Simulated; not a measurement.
# Sn3GeAu4Mg4, a composed functional: a self-consistent calculation at fixed positions

Program: an electronic-structure code (development build), plane waves with its own PAW datasets. The cell is a crystal's, with a point defect. It was generated, and needn't be a real material.

## Input

Lengths are in Å, energies in eV and positions fractional. Keys for the starting density, mixing and convergence are left out.

```yaml
crystal:
  lattice:
    - [-3.07698, -0.033685, 3.137943]
    - [3.059713, -6.322529, 3.188045]
    - [3.053642, 6.249089, 3.047235]
  atoms:
    - { symbol: Sn, position: [0.002692, 0.986644, 0.994064] }
    - { symbol: Sn, position: [0.97545, 0.512418, 0.5141] }
    - { symbol: Sn, position: [0.504947, 0.010166, 0.514935] }
    - { symbol: Ge, position: [0.507593, 0.504619, 0.97896] }
    - { symbol: Au, position: [0.030425, 0.122783, 0.374886] }
    - { symbol: Au, position: [0.016437, 0.642587, 0.880328] }
    - { symbol: Au, position: [0.516457, 0.129276, 0.885509] }
    - { symbol: Au, position: [0.517818, 0.62286, 0.364502] }
    - { symbol: Mg, position: [0.986345, 0.260943, 0.740773] }
    - { symbol: Mg, position: [0.985054, 0.755518, 0.246637] }
    - { symbol: Mg, position: [0.492396, 0.251828, 0.24487] }
    - { symbol: Mg, position: [0.50885, 0.740335, 0.748955] }
kpoints:
  mp_grid: { grid: [4, 3, 3], shift: [0.5, 0.5, 0.0] }
magnetization:
  spin_polarized: false
scf:
  occupations: { method: fermi_dirac }
  lower_state_search: "off"
hamiltonian:
  pseudopotentials: { kind: paw }
  xc: { exchange: b88, correlation: pbe }
basis:
  ecutwfc: 420
```

## Result

- Free energy: -82907.6183 eV per cell, -6908.9682 eV per atom (its zero depends on the PAW datasets)
- Energy extrapolated to zero smearing: -82907.5473 eV per cell
- Valence electrons: 172
- k-points at the start of the run: 18
- Spin: not polarised

Electrons near each atom are the smooth valence density's integral over a sphere (radii in Å: Sn 1.40, Ge 1.40, Au 1.40, Mg 1.40). The spheres may overlap, only waves up to 11 Å⁻¹ are summed, and the values aren't ionic charges.

| Atom | Electrons |
|---|---|
| Sn 1 | 12.52 |
| Sn 2 | 12.47 |
| Sn 3 | 12.44 |
| Ge 4 | 12.91 |
| Au 5 | 18.15 |
| Au 6 | 18.26 |
| Au 7 | 18.12 |
| Au 8 | 18.08 |
| Mg 9 | 9.09 |
| Mg 10 | 9.14 |
| Mg 11 | 9.12 |
| Mg 12 | 9.16 |

Long-wave Fourier components of the smooth valence density, as its integral over the cell times exp(-iG·r), in electrons:

| h k l | d, Å | Re | Im |
|---|---|---|---|
| 0 1 0 | 7.226 | -0.33 | 2.55 |
| 0 0 1 | 7.115 | 2.34 | 2.35 |
| 0 1 -1 | 6.285 | 0.52 | 4.06 |
| 1 0 0 | 4.394 | -1.29 | 2.68 |
| 0 1 1 | 4.365 | -0.94 | 0.81 |
| 0 2 -1 | 3.802 | -1.08 | 1.81 |
| 1 1 0 | 3.796 | 1.36 | 0.52 |
| 0 1 -2 | 3.753 | 3.77 | 0.55 |
| 1 0 1 | 3.751 | -3.93 | -0.67 |
| 1 0 -1 | 3.726 | -0.68 | -0.50 |
| 1 -1 0 | 3.713 | 4.84 | -6.52 |
| 1 1 -1 | 3.627 | 15.9 | 53.0 |
| 0 2 0 | 3.613 | 5.11 | -54.5 |
| 1 -1 1 | 3.576 | 2.42 | -54.4 |

This state isn't known to be the ground state.
